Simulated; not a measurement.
# B4Ru4Tm2, PBE: a self-consistent calculation at fixed positions

Program: an electronic-structure code (development build), plane waves with its own PAW datasets. The cell is a known structure type with other elements put in, at an estimated volume. It was generated, and needn't be a real material.

## Input

Lengths are in Å, energies in eV and positions fractional. Keys for the starting density, mixing and convergence are left out.

```yaml
crystal:
  lattice:
    - [1.84124774, 5.52374421, -4.48787087]
    - [3.68249647, 0.0, 0.0]
    - [-1.84124774, 1.84124873, 4.48787087]
  atoms:
    - { symbol: B, position: [0.311, 0.378, 0.067] }
    - { symbol: B, position: [0.811, 0.378, 0.567] }
    - { symbol: B, position: [0.189, 0.622, 0.433] }
    - { symbol: B, position: [0.689, 0.622, 0.933] }
    - { symbol: Ru, position: [0.125, 0.25, 0.625], spin: 2.0 }
    - { symbol: Ru, position: [0.625, 0.25, 0.125], spin: 2.0 }
    - { symbol: Ru, position: [0.375, 0.75, 0.875], spin: 2.0 }
    - { symbol: Ru, position: [0.875, 0.75, 0.375], spin: 2.0 }
    - { symbol: Tm, position: [0.0, 0.0, 0.0], spin: 2.0 }
    - { symbol: Tm, position: [0.5, 0.0, 0.5], spin: 2.0 }
kpoints:
  mp_grid: { grid: [3, 5, 4], shift: [0.0, 0.0, 0.5] }
magnetization:
  spin_polarized: true
scf:
  occupations: { method: cold, width: 0.0448 }
hamiltonian:
  pseudopotentials: { kind: paw }
  xc: pbe
basis:
  ecutwfc: 420
```

## Result

- Free energy: -49964.1641 eV per cell, -4996.4164 eV per atom (its zero depends on the PAW datasets)
- Energy extrapolated to zero smearing: -49964.1654 eV per cell
- Valence electrons: 122
- k-points at the start of the run: 30
- Spin: collinear
- Total spin moment of the cell: about 3.3 μB

Electrons near each atom are the smooth valence density's integral over a sphere (radii in Å: B 1.15, Ru 1.40, Tm 1.40). The spheres may overlap, only waves up to 11 Å⁻¹ are summed, and the values aren't ionic charges. The spin moments are the program's own, from other spheres that don't overlap.

| Atom | Electrons | Spin moment, μB |
|---|---|---|
| B 1 | 3.06 | 0.00 |
| B 2 | 3.06 | 0.00 |
| B 3 | 3.06 | 0.00 |
| B 4 | 3.06 | 0.00 |
| Ru 5 | 15.78 | 0.06 |
| Ru 6 | 15.78 | 0.06 |
| Ru 7 | 15.78 | 0.06 |
| Ru 8 | 15.78 | 0.06 |
| Tm 9 | 21.10 | 1.51 |
| Tm 10 | 21.10 | 1.51 |

Long-wave Fourier components of the smooth valence density, as the integral over the cell of the density times exp(-iG·r), in electrons:

| h k l | d, Å | Re | Im |
|---|---|---|---|
| 1 0 -1 | 4.488 | -12.4 | 0.00 |
| 1 0 1 | 3.407 | 29.0 | 0.00 |
| 0 1 0 | 3.407 | 29.0 | 0.00 |
| 1 1 -1 | 3.407 | 28.9 | 0.00 |
| 2 0 0 | 3.407 | 29.0 | 0.00 |
| 1 -1 1 | 2.604 | -0.41 | 0.00 |
| 2 1 0 | 2.604 | -0.42 | 0.00 |
| 0 0 2 | 2.322 | 28.6 | 0.00 |
| 1 -1 -1 | 2.322 | 28.6 | 0.00 |
| 2 1 -2 | 2.322 | 28.6 | 0.00 |
| 3 0 -1 | 2.322 | 28.6 | 0.00 |
| 0 1 -2 | 2.252 | 53.5 | 0.00 |
| 1 1 1 | 2.252 | 53.4 | 0.00 |
| 2 -1 0 | 2.252 | 53.4 | 0.00 |

This state isn't known to be the ground state. An open f shell has many self-consistent states, and a run often ends in a higher one.
